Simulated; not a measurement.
# Ho4Bi4, r2SCAN: a self-consistent calculation at fixed positions

Program: an electronic-structure code (development build), plane waves with its own PAW datasets. The cell is disordered. It was generated, and needn't be a real material.

## Input

Lengths are in Å, energies in eV and positions fractional. Keys for the starting density, mixing and convergence are left out.

```yaml
crystal:
  lattice:
    - [6.305, -0.108687, 0.960659]
    - [-0.458481, 5.696965, 0.046853]
    - [1.842069, -0.760887, 7.167375]
  atoms:
    - { symbol: Ho, position: [0.113358, 0.459028, 0.184154] }
    - { symbol: Ho, position: [0.405787, 0.98578, 0.890563] }
    - { symbol: Ho, position: [0.837152, 0.824101, 0.027033] }
    - { symbol: Ho, position: [0.888268, 0.999003, 0.470563] }
    - { symbol: Bi, position: [0.528742, 0.254014, 0.233574] }
    - { symbol: Bi, position: [0.062291, 0.276638, 0.784155] }
    - { symbol: Bi, position: [0.604776, 0.512797, 0.560678] }
    - { symbol: Bi, position: [0.347175, 0.858739, 0.487631] }
kpoints:
  mp_grid: { grid: [3, 3, 3], shift: [0.0, 0.0, 0.0] }
magnetization:
  spin_polarized: false
scf:
  occupations: { method: fermi_dirac, width: 0.0137 }
  lower_state_search: standard
hamiltonian:
  pseudopotentials: { kind: paw }
  xc: r2scan
basis:
  ecutwfc: 500
```

## Result

- Free energy: -94956.7311 eV per cell, -11869.5914 eV per atom (its zero depends on the PAW datasets)
- Energy extrapolated to zero smearing: -94956.6927 eV per cell
- Valence electrons: 144
- k-points at the start of the run: 14
- Spin: not polarised

Electrons near each atom are the smooth valence density's integral over a sphere (radii in Å: Ho 1.40, Bi 1.40). The spheres may overlap, only waves up to 11 Å⁻¹ are summed, and the values aren't ionic charges.

| Atom | Electrons |
|---|---|
| Ho 1 | 18.91 |
| Ho 2 | 18.93 |
| Ho 3 | 18.89 |
| Ho 4 | 18.94 |
| Bi 5 | 13.02 |
| Bi 6 | 12.96 |
| Bi 7 | 12.98 |
| Bi 8 | 13.00 |

Long-wave Fourier components of the smooth valence density, as its integral over the cell times exp(-iG·r), in electrons:

| h k l | d, Å | Re | Im |
|---|---|---|---|
| 0 0 1 | 6.821 | 1.25 | -8.35 |
| 1 0 0 | 5.860 | 4.51 | 0.15 |
| 0 1 0 | 5.670 | 19.9 | -0.66 |
| 1 0 1 | 5.648 | 10.4 | -12.7 |
| 0 1 -1 | 4.551 | 2.49 | -13.7 |
| 1 -1 1 | 4.272 | -8.00 | -2.59 |
| 1 -1 0 | 4.192 | 4.28 | 7.98 |
| 0 1 1 | 4.191 | -1.93 | 15.8 |
| 1 1 0 | 3.967 | -15.9 | 5.45 |
| 1 0 -1 | 3.783 | 2.15 | 0.66 |
| 1 1 1 | 3.777 | -8.75 | 12.6 |
| 1 0 2 | 3.614 | 7.26 | 15.2 |
| 0 0 2 | 3.411 | 18.8 | 0.86 |
| 1 -1 2 | 3.233 | 26.1 | -17.5 |

This state isn't known to be the ground state.
